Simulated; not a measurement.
# Ti2As4, PBEsol: a self-consistent calculation at fixed positions

Program: an electronic-structure code (development build), plane waves with its own PAW datasets. The cell is a known structure type with other elements put in, at an estimated volume. It was generated, and needn't be a real material.

## Input

Lengths are in Å, energies in eV and positions fractional. Keys for the starting density, mixing and convergence are left out.

```yaml
crystal:
  lattice:
    - [4.86044547, 0.0, 0.0]
    - [0.0, 5.91980779, 0.0]
    - [0.0, 0.0, 3.62099767]
  atoms:
    - { symbol: Ti, position: [0.0, 0.0, 0.0], spin: 1, spin_axis: [0.0, 0.0, 1.0] }
    - { symbol: Ti, position: [0.5, 0.5, 0.5], spin: 1, spin_axis: [0.0, 0.0, 1.0] }
    - { symbol: As, position: [0.2017, 0.3691, 0.0] }
    - { symbol: As, position: [0.7983, 0.6309, 0.0] }
    - { symbol: As, position: [0.7017, 0.1309, 0.5] }
    - { symbol: As, position: [0.2983, 0.8691, 0.5] }
kpoints:
  mp_grid: { grid: [4, 3, 5], shift: [0.0, 0.0, 0.0] }
magnetization:
  noncollinear: true
  spin_orbit: false
scf:
  occupations: { method: fermi_dirac, width: 0.0992 }
hamiltonian:
  pseudopotentials: { kind: paw }
  xc: pbesol
basis:
  ecutwfc: 420
```

## Result

- Free energy: -24200.4481 eV per cell, -4033.4080 eV per atom (its zero depends on the PAW datasets)
- Energy extrapolated to zero smearing: -24200.3941 eV per cell
- Valence electrons: 84
- k-points at the start of the run: 18
- Spin: spinor wavefunctions, with every site's spin moment under 0.01 μB

Electrons near each atom are the smooth valence density's integral over a sphere (radii in Å: Ti 1.40, As 1.40). The spheres may overlap, only waves up to 11 Å⁻¹ are summed, and the values aren't ionic charges.

| Atom | Electrons |
|---|---|
| Ti 1 | 11.43 |
| Ti 2 | 11.43 |
| As 3 | 14.36 |
| As 4 | 14.36 |
| As 5 | 14.36 |
| As 6 | 14.36 |

Long-wave Fourier components of the smooth valence density, as its integral over the cell times exp(-iG·r), in electrons:

| h k l | d, Å | Re | Im |
|---|---|---|---|
| 1 1 0 | 3.756 | 7.80 | 0.00 |
| 1 -1 0 | 3.756 | 7.80 | 0.00 |
| 0 1 1 | 3.089 | -12.9 | 0.00 |
| 0 1 -1 | 3.089 | -12.9 | 0.00 |
| 0 2 0 | 2.960 | 11.4 | 0.00 |
| 1 0 1 | 2.904 | 25.9 | 0.00 |
| 1 0 -1 | 2.904 | 25.9 | 0.00 |
| 1 1 1 | 2.607 | -25.4 | 0.00 |
| 1 1 -1 | 2.607 | -25.4 | 0.00 |
| 1 -1 1 | 2.607 | 25.4 | 0.00 |
| 1 -1 -1 | 2.607 | 25.4 | 0.00 |
| 1 2 0 | 2.528 | 33.9 | 0.00 |
| 1 -2 0 | 2.528 | -33.9 | 0.00 |
| 2 0 0 | 2.430 | -16.3 | 0.00 |

This state isn't known to be the ground state.
